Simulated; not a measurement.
# SnMn3N, PBE0: a self-consistent calculation at fixed positions

Program: an electronic-structure code (development build), plane waves with its own PAW datasets. The cell is strained, with displaced atoms. It was generated, and needn't be a real material.

## Input

Lengths are in Å, energies in eV and positions fractional. Keys for the starting density, mixing and convergence are left out.

```yaml
crystal:
  lattice:
    - [3.967342, 0.001723, 0.03666]
    - [0.001723, 4.01129, -0.018182]
    - [0.03666, -0.018182, 4.042827]
  atoms:
    - { symbol: Sn, position: [0.98163, 0.986709, 0.003207], spin: 0.0 }
    - { symbol: Mn, position: [0.985468, 0.468744, 0.519332], spin: 4.5 }
    - { symbol: Mn, position: [0.522824, 0.035878, 0.494756], spin: 4.5 }
    - { symbol: Mn, position: [0.49323, 0.504492, 0.001325], spin: 4.5 }
    - { symbol: "N", position: [0.471007, 0.488878, 0.473965], spin: 0.0 }
kpoints:
  mp_grid: { grid: [5, 5, 5], shift: [0, 0, 0] }
magnetization:
  spin_polarized: true
scf:
  occupations: { method: fermi_dirac }
hamiltonian:
  pseudopotentials: { kind: paw }
  xc: pbe0
basis:
  ecutwfc: 420
```

## Result

- Free energy: -18106.2563 eV per cell, -3621.2513 eV per atom (its zero depends on the PAW datasets)
- Energy extrapolated to zero smearing: -18106.2499 eV per cell
- Valence electrons: 64
- k-points at the start of the run: 63
- Spin: collinear
- Total spin moment of the cell: about 3.8 μB

Electrons near each atom are the smooth valence density's integral over a sphere (radii in Å: Sn 1.40, Mn 1.40, N 1.02). The spheres may overlap, only waves up to 11 Å⁻¹ are summed, and the values aren't ionic charges. The spin moments are the program's own, from other spheres that don't overlap.

| Atom | Electrons | Spin moment, μB |
|---|---|---|
| Sn 1 | 12.61 | -0.04 |
| Mn 2 | 14.81 | 3.32 |
| Mn 3 | 14.92 | -3.16 |
| Mn 4 | 14.75 | 3.31 |
| N 5 | 5.20 | -0.03 |

Long-wave Fourier components of the smooth valence density, as its integral over the cell times exp(-iG·r), in electrons:

| h k l | d, Å | Re | Im |
|---|---|---|---|
| 0 0 1 | 4.042 | -5.79 | 0.10 |
| 0 1 0 | 4.011 | -5.96 | -4.15 |
| 1 0 0 | 3.967 | -5.84 | 2.73 |
| 0 1 -1 | 2.860 | 0.82 | 6.48 |
| 1 0 1 | 2.857 | 0.75 | 0.73 |
| 0 1 1 | 2.834 | 1.07 | 4.31 |
| 1 1 0 | 2.822 | 1.84 | 3.29 |
| 1 -1 0 | 2.819 | 1.03 | 1.54 |
| 1 0 -1 | 2.806 | 0.97 | -3.28 |
| 1 -1 1 | 2.334 | 29.5 | -1.09 |
| 1 1 1 | 2.321 | 29.0 | -1.37 |
| 1 1 -1 | 2.307 | 27.8 | 1.37 |
| 1 -1 -1 | 2.292 | 29.1 | 1.70 |
| 0 0 2 | 2.021 | 29.8 | -0.96 |

This state isn't known to be the ground state.
